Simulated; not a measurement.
# Li4V2O4, r2SCAN +U: a self-consistent calculation at fixed positions

Program: an electronic-structure code (development build), plane waves with its own PAW datasets. The cell is a known structure type with other elements put in, at an estimated volume. It was generated, and needn't be a real material.

## Input

Lengths are in Å, energies in eV and positions fractional. Keys for the starting density, mixing and convergence are left out.

```yaml
crystal:
  lattice:
    - [1.85377075, 4.34811219, -4.75531596]
    - [3.70754049, 0.0, 0.0]
    - [-1.85377075, 1.44937073, 4.75531596]
  atoms:
    - { symbol: Li, position: [0.35655, 0.7869, 0.93035] }
    - { symbol: Li, position: [0.85655, 0.7869, 0.43035] }
    - { symbol: Li, position: [0.14345, 0.2131, 0.56965] }
    - { symbol: Li, position: [0.64345, 0.2131, 0.06965] }
    - { symbol: V, position: [0.0, 0.5, 0.0], spin: 2.0 }
    - { symbol: V, position: [0.5, 0.5, 0.5], spin: 2.0 }
    - { symbol: O, position: [0.3211, 0.3578, 0.0367] }
    - { symbol: O, position: [0.8211, 0.3578, 0.5367] }
    - { symbol: O, position: [0.1789, 0.6422, 0.4633] }
    - { symbol: O, position: [0.6789, 0.6422, 0.9633] }
kpoints:
  mp_grid: { grid: [3, 5, 4], shift: [0.5, 0.5, 0.0] }
magnetization:
  spin_polarized: true
scf:
  occupations: { method: fermi_dirac, width: 0.0835 }
hamiltonian:
  pseudopotentials: { kind: paw }
  xc: r2scan
  hubbard:
    projectors: all-electron-ortho-atomic
    sites: [{ species: V, l: d, u_eff: 2.09 }]
basis:
  ecutwfc: 500
```

## Result

- Free energy: -8936.3626 eV per cell, -893.6363 eV per atom (its zero depends on the PAW datasets)
- Energy extrapolated to zero smearing: -8936.3563 eV per cell
- Valence electrons: 62
- k-points at the start of the run: 31
- Spin: collinear
- Total spin moment of the cell: about 5.2 μB

Electrons near each atom are the smooth valence density's integral over a sphere (radii in Å: Li 1.40, V 1.40, O 0.95). The spheres may overlap, only waves up to 11 Å⁻¹ are summed, and the values aren't ionic charges. The spin moments are the program's own, from other spheres that don't overlap.

| Atom | Electrons | Spin moment, μB |
|---|---|---|
| Li 1 | 3.71 | 0.00 |
| Li 2 | 3.71 | 0.00 |
| Li 3 | 3.71 | 0.00 |
| Li 4 | 3.71 | 0.00 |
| V 5 | 12.61 | 1.78 |
| V 6 | 12.61 | 1.78 |
| O 7 | 5.81 | 0.02 |
| O 8 | 5.81 | 0.02 |
| O 9 | 5.81 | 0.02 |
| O 10 | 5.81 | 0.02 |

Long-wave Fourier components of the smooth valence density, as its integral over the cell times exp(-iG·r), in electrons:

| h k l | d, Å | Re | Im |
|---|---|---|---|
| 1 0 -1 | 4.755 | 8.01 | 0.00 |
| 0 1 0 | 3.454 | -28.5 | 0.00 |
| 1 1 -1 | 3.454 | -28.6 | 0.00 |
| 1 0 1 | 2.773 | 3.18 | 0.00 |
| 2 0 0 | 2.773 | 3.18 | 0.00 |
| 2 1 -2 | 2.409 | -4.52 | 0.00 |
| 1 -1 -1 | 2.409 | -4.36 | 0.00 |
| 2 0 -2 | 2.378 | 4.36 | 0.00 |
| 1 -1 1 | 2.284 | -5.35 | 0.00 |
| 2 1 0 | 2.284 | -5.35 | 0.00 |
| 0 0 2 | 2.139 | 28.7 | 0.00 |
| 3 0 -1 | 2.139 | 28.7 | 0.00 |
| 0 1 -2 | 2.059 | -9.32 | 0.00 |
| 3 1 -1 | 2.059 | -9.32 | 0.00 |

A later search on this cell and these settings reached a state 1.1 meV per atom lower, so the state above isn't the ground state.
